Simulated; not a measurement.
# Cr2Ni2O6, PBE +U: a self-consistent calculation at fixed positions

Program: an electronic-structure code (development build), plane waves with its own PAW datasets. The cell is a known structure type with other elements put in, at an estimated volume. It was generated, and needn't be a real material.

## Input

Lengths are in Å, energies in eV and positions fractional. Keys for the starting density, mixing and convergence are left out.

```yaml
crystal:
  lattice:
    - [2.30493873, -1.60615463, -4.11301442]
    - [0.0, 2.80934607, -4.11301442]
    - [3.07685606, 1.60615463, 4.11301442]
  atoms:
    - { symbol: Cr, position: [0.353, 0.353, 0.059] }
    - { symbol: Cr, position: [0.647, 0.647, 0.941] }
    - { symbol: Ni, position: [0.142, 0.142, 0.426] }
    - { symbol: Ni, position: [0.858, 0.858, 0.574] }
    - { symbol: O, position: [0.555, 0.945, 0.75] }
    - { symbol: O, position: [0.25, 0.555, 0.75] }
    - { symbol: O, position: [0.945, 0.25, 0.75] }
    - { symbol: O, position: [0.445, 0.055, 0.25] }
    - { symbol: O, position: [0.75, 0.445, 0.25] }
    - { symbol: O, position: [0.055, 0.75, 0.25] }
kpoints:
  mp_grid: { grid: [5, 5, 4], shift: [0.0, 0.0, 0.0] }
magnetization:
  spin_polarized: true
scf:
  occupations: { method: gaussian, width: 0.0698 }
hamiltonian:
  pseudopotentials: { kind: paw }
  xc: pbe
  hubbard:
    projectors: all-electron-ortho-atomic
    sites:
      - { species: Cr, l: d, u_eff: 1.15 }
      - { species: Ni, l: d, u_eff: 5.47 }
      - { species: O, l: p, u_eff: 0.0 }
    v: [{ species: [Cr, O], l: [d, p], v: 1.0, r_cut: 2.329 }]
basis:
  ecutwfc: 420
```

## Result

- Free energy: -21835.7244 eV per cell, -2183.5724 eV per atom (its zero depends on the PAW datasets)
- Energy extrapolated to zero smearing: -21835.7244 eV per cell
- Valence electrons: 100
- k-points at the start of the run: 51
- Spin: collinear
- Total spin moment of the cell: about 0.0 μB

Electrons near each atom are the smooth valence density's integral over a sphere (radii in Å: Cr 1.40, Ni 1.38, O 0.95). The spheres may overlap, only waves up to 11 Å⁻¹ are summed, and the values aren't ionic charges. The spin moments are the program's own, from other spheres that don't overlap.

| Atom | Electrons | Spin moment, μB |
|---|---|---|
| Cr 1 | 13.97 | -1.57 |
| Cr 2 | 13.97 | -1.57 |
| Ni 3 | 18.09 | 1.59 |
| Ni 4 | 18.09 | 1.59 |
| O 5 | 5.70 | 0.07 |
| O 6 | 5.70 | 0.07 |
| O 7 | 5.70 | 0.07 |
| O 8 | 5.70 | 0.07 |
| O 9 | 5.70 | 0.07 |
| O 10 | 5.70 | 0.07 |

Long-wave Fourier components of the smooth valence density, as the integral over the cell of the density times exp(-iG·r), in electrons:

| h k l | d, Å | Re | Im |
|---|---|---|---|
| 0 0 1 | 4.549 | -6.66 | 0.00 |
| 0 1 0 | 4.113 | 5.91 | 0.00 |
| 1 0 0 | 4.113 | 5.91 | 0.00 |
| 1 1 -1 | 4.113 | 5.91 | 0.00 |
| 0 1 -1 | 3.646 | -14.9 | 0.00 |
| 1 0 -1 | 3.646 | -14.9 | 0.00 |
| 1 1 0 | 3.646 | -14.9 | 0.00 |
| 0 1 1 | 2.676 | -35.0 | 0.00 |
| 1 0 1 | 2.676 | -35.0 | 0.00 |
| 1 1 -2 | 2.676 | -35.0 | 0.00 |
| 1 -1 0 | 2.490 | 29.3 | 0.00 |
| 1 2 -1 | 2.490 | 29.3 | 0.00 |
| 2 1 -1 | 2.490 | 29.3 | 0.00 |
| 0 1 -2 | 2.307 | -4.36 | 0.00 |

This state isn't known to be the ground state.
